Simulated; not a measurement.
# Li2Os3B5, PBE: a self-consistent calculation at fixed positions

Program: an electronic-structure code (development build), plane waves with its own PAW datasets. The cell is a known structure type with other elements put in, at an estimated volume. It was generated, and needn't be a real material.

## Input

Lengths are in Å, energies in eV and positions fractional. Keys for the starting density, mixing and convergence are left out.

```yaml
crystal:
  lattice:
    - [0.0, 3.590025, 0.0]
    - [0.570444, -1.795013, 4.684467]
    - [5.846688, -1.795013, 0.0]
  atoms:
    - { symbol: Li, position: [0.0527, 0.4389, 0.2321] }
    - { symbol: Li, position: [0.3817, 0.5611, 0.7679] }
    - { symbol: Os, position: [0.868, 0.8641, 0.4043] }
    - { symbol: Os, position: [0.5996, 0.1359, 0.5957] }
    - { symbol: B, position: [0.474, 0.065, 0.879] }
    - { symbol: B, position: [0.53, 0.935, 0.121] }
    - { symbol: Os, position: [0.0, 0.0, 0.0] }
    - { symbol: B, position: [0.733, 0.5, 0.5] }
    - { symbol: B, position: [0.358, 0.977, 0.313] }
    - { symbol: B, position: [0.068, 0.023, 0.687] }
kpoints:
  mp_grid: { grid: [6, 4, 3], shift: [0.0, 0.0, 0.0] }
magnetization:
  spin_polarized: false
scf:
  occupations: { method: fermi_dirac, width: 0.0167 }
  lower_state_search: "off"
hamiltonian:
  pseudopotentials: { kind: paw }
  xc: pbe
basis:
  ecutwfc: 420
```

## Result

- Free energy: -35333.4522 eV per cell, -3533.3452 eV per atom (its zero depends on the PAW datasets)
- Energy extrapolated to zero smearing: -35333.4506 eV per cell
- Valence electrons: 69
- k-points at the start of the run: 38
- Spin: not polarised

Electrons near each atom are the smooth valence density's integral over a sphere (radii in Å: Li 1.40, Os 1.40, B 1.15). The spheres may overlap, only waves up to 11 Å⁻¹ are summed, and the values aren't ionic charges.

| Atom | Electrons |
|---|---|
| Li 1 | 2.90 |
| Li 2 | 2.90 |
| Os 3 | 16.72 |
| Os 4 | 16.72 |
| B 5 | 4.76 |
| B 6 | 4.76 |
| Os 7 | 16.42 |
| B 8 | 4.28 |
| B 9 | 4.62 |
| B 10 | 4.62 |

Long-wave Fourier components of the smooth valence density, as its integral over the cell times exp(-iG·r), in electrons:

| h k l | d, Å | Re | Im |
|---|---|---|---|
| 0 0 1 | 5.804 | -9.06 | 0.00 |
| 0 1 0 | 4.684 | 30.9 | 0.00 |
| 0 1 1 | 3.882 | 11.4 | 0.00 |
| 0 1 -1 | 3.447 | -7.23 | 0.00 |
| 1 0 0 | 3.259 | 6.06 | 10.8 |
| 1 -1 -1 | 3.259 | 6.06 | 10.9 |
| 1 0 -1 | 3.184 | 7.26 | -2.55 |
| 1 -1 0 | 3.184 | 7.26 | -2.55 |
| 0 0 2 | 2.902 | 11.2 | 0.00 |
| 0 1 2 | 2.612 | 1.34 | 0.00 |
| 1 0 1 | 2.590 | 8.10 | -16.9 |
| 1 -1 -2 | 2.590 | 8.10 | -16.9 |
| 1 0 -2 | 2.481 | 6.42 | -1.32 |
| 1 -1 1 | 2.481 | 6.42 | -1.32 |

This state isn't known to be the ground state.
